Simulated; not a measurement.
# CdCrF5, revPBE: a self-consistent calculation at fixed positions

Program: an electronic-structure code (development build), plane waves with its own PAW datasets. The cell is a crystal's, with a point defect. It was generated, and needn't be a real material.

## Input

Lengths are in Å, energies in eV and positions fractional. Keys for the starting density, mixing and convergence are left out.

```yaml
crystal:
  lattice:
    - [2.496474, 4.456108, -0.014856]
    - [-2.409573, 4.405936, 0.086089]
    - [-0.121107, -2.916475, 4.519683]
  atoms:
    - { symbol: Cd, position: [0.511871, 0.488016, 0.505393] }
    - { symbol: Cr, position: [0.998633, 0.001901, 0.011425] }
    - { symbol: F, position: [0.233529, 0.630185, 0.777399] }
    - { symbol: F, position: [0.928887, 0.226435, 0.775678] }
    - { symbol: F, position: [0.63152, 0.934784, 0.771137] }
    - { symbol: F, position: [0.772104, 0.379972, 0.218507] }
    - { symbol: F, position: [0.376329, 0.078674, 0.240082] }
kpoints:
  mp_grid: { grid: [5, 5, 4], shift: [0.5, 0.5, 0.0] }
magnetization:
  spin_polarized: false
scf:
  occupations: { method: fermi_dirac }
  lower_state_search: "off"
hamiltonian:
  pseudopotentials: { kind: paw }
  xc: revpbe
basis:
  ecutwfc: 420
```

## Result

- Free energy: -15690.1624 eV per cell, -2241.4518 eV per atom (its zero depends on the PAW datasets)
- Energy extrapolated to zero smearing: -15689.9863 eV per cell
- Valence electrons: 69
- k-points at the start of the run: 51
- Spin: not polarised

Electrons near each atom are the smooth valence density's integral over a sphere (radii in Å: Cd 1.40, Cr 1.40, F 0.96). The spheres may overlap, only waves up to 11 Å⁻¹ are summed, and the values aren't ionic charges.

| Atom | Electrons |
|---|---|
| Cd 1 | 18.73 |
| Cr 2 | 14.84 |
| F 3 | 6.73 |
| F 4 | 6.76 |
| F 5 | 6.74 |
| F 6 | 6.75 |
| F 7 | 6.74 |

Long-wave Fourier components of the smooth valence density, as the integral over the cell of the density times exp(-iG·r), in electrons:

| h k l | d, Å | Re | Im |
|---|---|---|---|
| 0 0 1 | 4.540 | -0.52 | 6.10 |
| 1 1 -1 | 4.192 | 4.72 | -4.95 |
| 0 1 0 | 4.111 | -1.62 | -7.70 |
| 1 0 0 | 4.091 | -6.50 | 4.09 |
| 1 1 0 | 3.742 | 24.9 | -4.68 |
| 1 0 -1 | 3.700 | 25.0 | -4.37 |
| 0 1 -1 | 3.538 | 32.0 | 0.01 |
| 0 1 1 | 2.717 | 14.2 | 0.17 |
| 1 1 -2 | 2.678 | 24.0 | 5.46 |
| 1 0 1 | 2.640 | 21.4 | 3.55 |
| 2 1 -1 | 2.553 | 6.43 | -3.76 |
| 1 2 -1 | 2.507 | 11.3 | 5.19 |
| 1 -1 0 | 2.451 | 7.46 | 2.97 |
| 1 1 1 | 2.338 | -9.35 | 2.37 |

This state isn't known to be the ground state. Spin polarisation was switched off, and a magnetic state may lie much lower.
